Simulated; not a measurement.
# CsHgBr3, PBE: a self-consistent calculation at fixed positions

Program: an electronic-structure code (development build), plane waves with its own PAW datasets. The cell is strained, with displaced atoms. It was generated, and needn't be a real material.

## Input

Lengths are in Å, energies in eV and positions fractional. Keys for the starting density, mixing and convergence are left out.

```yaml
crystal:
  lattice:
    - [5.698921, -0.23109, 0.283077]
    - [-0.23109, 5.974644, 0.000919]
    - [0.283077, 0.000919, 5.876469]
  atoms:
    - { symbol: Cs, position: [0.992601, 0.0005, 0.007346] }
    - { symbol: Hg, position: [0.501357, 0.50084, 0.506431] }
    - { symbol: Br, position: [0.98269, 0.497677, 0.501325] }
    - { symbol: Br, position: [0.513913, 0.007036, 0.504693] }
    - { symbol: Br, position: [0.500453, 0.498339, 0.002092] }
kpoints:
  mp_grid: { grid: [3, 3, 3], shift: [0.0, 0.5, 0.0] }
magnetization:
  spin_polarized: false
scf:
  occupations: { method: fermi_dirac }
  lower_state_search: "off"
hamiltonian:
  pseudopotentials: { kind: paw }
  xc: pbe
basis:
  ecutwfc: 420
```

## Result

- Free energy: -27838.5946 eV per cell, -5567.7189 eV per atom (its zero depends on the PAW datasets)
- Energy extrapolated to zero smearing: -27838.5708 eV per cell
- Valence electrons: 50
- k-points at the start of the run: 14
- Spin: not polarised

Electrons near each atom are the smooth valence density's integral over a sphere (radii in Å: Cs 1.40, Hg 1.40, Br 1.40). The spheres may overlap, only waves up to 11 Å⁻¹ are summed, and the values aren't ionic charges.

| Atom | Electrons |
|---|---|
| Cs 1 | 6.67 |
| Hg 2 | 18.35 |
| Br 3 | 6.00 |
| Br 4 | 6.00 |
| Br 5 | 6.00 |

Long-wave Fourier components of the smooth valence density, as its integral over the cell times exp(-iG·r), in electrons:

| h k l | d, Å | Re | Im |
|---|---|---|---|
| 0 1 0 | 5.960 | -16.5 | -0.32 |
| 0 0 1 | 5.855 | -16.5 | 0.54 |
| 1 0 0 | 5.665 | -16.4 | 1.54 |
| 1 0 1 | 4.286 | 15.9 | -1.68 |
| 1 -1 0 | 4.279 | 15.9 | -0.10 |
| 0 1 1 | 4.190 | 15.6 | -0.57 |
| 0 1 -1 | 4.164 | 15.6 | 0.80 |
| 1 1 0 | 3.953 | 15.3 | 0.06 |
| 1 0 -1 | 3.886 | 15.1 | 0.12 |
| 1 -1 1 | 3.575 | 1.25 | 0.59 |
| 1 1 1 | 3.392 | 0.54 | 0.56 |
| 1 -1 -1 | 3.346 | 0.39 | 0.15 |
| 1 1 -1 | 3.172 | -0.33 | 0.11 |
| 0 2 0 | 2.980 | 23.7 | -0.27 |

This state isn't known to be the ground state.
